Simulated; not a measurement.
# F6TiRbK2, a composed functional: a self-consistent calculation at fixed positions

Program: an electronic-structure code (development build), plane waves with its own PAW datasets. The cell is a crystal's, with a point defect. It was generated, and needn't be a real material.

## Input

Lengths are in Å, energies in eV and positions fractional. Keys for the starting density, mixing and convergence are left out.

```yaml
crystal:
  lattice:
    - [-0.284752, 4.252397, 4.269056]
    - [4.143119, -0.20235, 4.186654]
    - [4.020819, 4.047696, -0.080051]
  atoms:
    - { symbol: F, position: [0.777841, 0.217128, 0.235372] }
    - { symbol: F, position: [0.236069, 0.775979, 0.198671] }
    - { symbol: F, position: [0.207085, 0.779951, 0.789272] }
    - { symbol: F, position: [0.786167, 0.222218, 0.763263] }
    - { symbol: F, position: [0.25348, 0.217347, 0.77328] }
    - { symbol: F, position: [0.794278, 0.783052, 0.202086] }
    - { symbol: Ti, position: [0.994233, 0.017214, 0.983755] }
    - { symbol: Rb, position: [0.257898, 0.243342, 0.253604] }
    - { symbol: K, position: [0.757635, 0.753642, 0.745092] }
    - { symbol: K, position: [0.493374, 0.49358, 0.49547] }
kpoints:
  mp_grid: { grid: [4, 4, 4], shift: [0.0, 0.5, 0.5] }
magnetization:
  spin_polarized: false
scf:
  occupations: { method: fermi_dirac }
  lower_state_search: "off"
hamiltonian:
  pseudopotentials: { kind: paw }
  xc: { exchange: { rpw86: 0.34, slater: 0.66 }, correlation: lyp }
basis:
  ecutwfc: 420
```

## Result

- Free energy: -13444.9392 eV per cell, -1344.4939 eV per atom (its zero depends on the PAW datasets)
- Energy extrapolated to zero smearing: -13444.8129 eV per cell
- Valence electrons: 81
- k-points at the start of the run: 32
- Spin: not polarised

Electrons near each atom are the smooth valence density's integral over a sphere (radii in Å: F 0.96, Ti 1.40, Rb 1.40, K 1.40). The spheres may overlap, only waves up to 11 Å⁻¹ are summed, and the values aren't ionic charges.

| Atom | Electrons |
|---|---|
| F 1 | 6.72 |
| F 2 | 6.71 |
| F 3 | 6.74 |
| F 4 | 6.74 |
| F 5 | 6.72 |
| F 6 | 6.73 |
| Ti 7 | 12.58 |
| Rb 8 | 7.44 |
| K 9 | 7.79 |
| K 10 | 8.10 |

Long-wave Fourier components of the smooth valence density, as its integral over the cell times exp(-iG·r), in electrons:

| h k l | d, Å | Re | Im |
|---|---|---|---|
| 1 0 0 | 5.123 | 9.10 | 0.17 |
| 0 1 0 | 4.993 | 10.3 | -0.79 |
| 0 0 1 | 4.803 | 9.69 | 1.55 |
| 1 1 1 | 4.683 | 8.10 | -1.01 |
| 1 1 0 | 4.266 | 16.5 | 2.09 |
| 1 0 1 | 4.237 | 16.4 | 0.33 |
| 0 1 1 | 4.207 | 16.4 | 3.57 |
| 1 -1 0 | 3.140 | 12.5 | -0.70 |
| 1 0 -1 | 3.054 | 12.4 | -1.95 |
| 0 1 -1 | 3.009 | 12.2 | 1.44 |
| 2 1 1 | 3.002 | 11.6 | 3.30 |
| 1 2 1 | 2.940 | 11.3 | 1.46 |
| 1 1 2 | 2.852 | 11.1 | 0.64 |
| 1 -1 -1 | 2.639 | -0.89 | -1.82 |

This state isn't known to be the ground state.
